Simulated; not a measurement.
# Sm3Pd3Ag3, PBE: a self-consistent calculation at fixed positions

Program: an electronic-structure code (development build), plane waves with its own PAW datasets. The cell is a known structure type with other elements put in, at an estimated volume. It was generated, and needn't be a real material.

## Input

Lengths are in Å, energies in eV and positions fractional. Keys for the starting density, mixing and convergence are left out.

```yaml
crystal:
  lattice:
    - [7.49628475, 0.0, 0.0]
    - [-3.74814288, 6.4919729, 0.0]
    - [0.0, 0.0, 3.69856555]
  atoms:
    - { symbol: Sm, position: [0.585, 0.0, 0.5], spin: 5.0 }
    - { symbol: Sm, position: [0.415, 0.415, 0.5], spin: 5.0 }
    - { symbol: Sm, position: [0.0, 0.585, 0.5], spin: 5.0 }
    - { symbol: Pd, position: [0.0, 0.0, 0.5], spin: 1.0 }
    - { symbol: Ag, position: [0.245, 0.0, 0.0], spin: 0.0 }
    - { symbol: Ag, position: [0.755, 0.755, 0.0], spin: 0.0 }
    - { symbol: Ag, position: [0.0, 0.245, 0.0], spin: 0.0 }
    - { symbol: Pd, position: [0.3333, 0.6667, 0.0], spin: 1.0 }
    - { symbol: Pd, position: [0.6667, 0.3333, 0.0], spin: 1.0 }
kpoints:
  mp_grid: { grid: [3, 3, 5], shift: [0.0, 0.0, 0.0] }
magnetization:
  spin_polarized: true
scf:
  occupations: { method: fermi_dirac, width: 0.1159 }
hamiltonian:
  pseudopotentials: { kind: paw }
  xc: pbe
basis:
  ecutwfc: 420
```

## Result

- Free energy: -68427.7922 eV per cell, -7603.0880 eV per atom (its zero depends on the PAW datasets)
- Energy extrapolated to zero smearing: -68427.2716 eV per cell
- Valence electrons: 159
- k-points at the start of the run: 12
- Spin: collinear
- Total spin moment of the cell: about 17.2 μB

Electrons near each atom are the smooth valence density's integral over a sphere (radii in Å: Sm 1.40, Pd 1.40, Ag 1.40). The spheres may overlap, only waves up to 11 Å⁻¹ are summed, and the values aren't ionic charges. The spin moments are the program's own, from other spheres that don't overlap.

| Atom | Electrons | Spin moment, μB |
|---|---|---|
| Sm 1 | 13.82 | 5.49 |
| Sm 2 | 13.82 | 5.49 |
| Sm 3 | 13.82 | 5.49 |
| Pd 4 | 17.52 | -0.02 |
| Ag 5 | 18.22 | 0.00 |
| Ag 6 | 18.22 | 0.00 |
| Ag 7 | 18.22 | 0.00 |
| Pd 8 | 17.43 | -0.04 |
| Pd 9 | 17.43 | -0.04 |

Long-wave Fourier components of the smooth valence density, as its integral over the cell times exp(-iG·r), in electrons:

| h k l | d, Å | Re | Im |
|---|---|---|---|
| 1 -1 0 | 6.492 | 8.48 | 0.00 |
| 0 1 0 | 6.492 | 8.50 | 0.00 |
| 1 0 0 | 6.492 | 8.50 | 0.00 |
| 1 -2 0 | 3.748 | 14.0 | -8.21 |
| 2 -1 0 | 3.748 | 14.0 | 8.21 |
| 1 1 0 | 3.748 | 14.0 | -8.21 |
| 0 0 1 | 3.699 | 25.4 | 0.00 |
| 2 -2 0 | 3.246 | 5.17 | 0.00 |
| 0 2 0 | 3.246 | 5.14 | 0.00 |
| 2 0 0 | 3.246 | 5.14 | 0.00 |
| 1 -1 1 | 3.214 | -3.88 | 0.00 |
| 1 -1 -1 | 3.214 | -3.88 | 0.00 |
| 0 1 1 | 3.214 | -3.86 | 0.00 |
| 0 1 -1 | 3.214 | -3.86 | 0.00 |

This state isn't known to be the ground state. An open f shell has many self-consistent states, and a run often ends in a higher one.
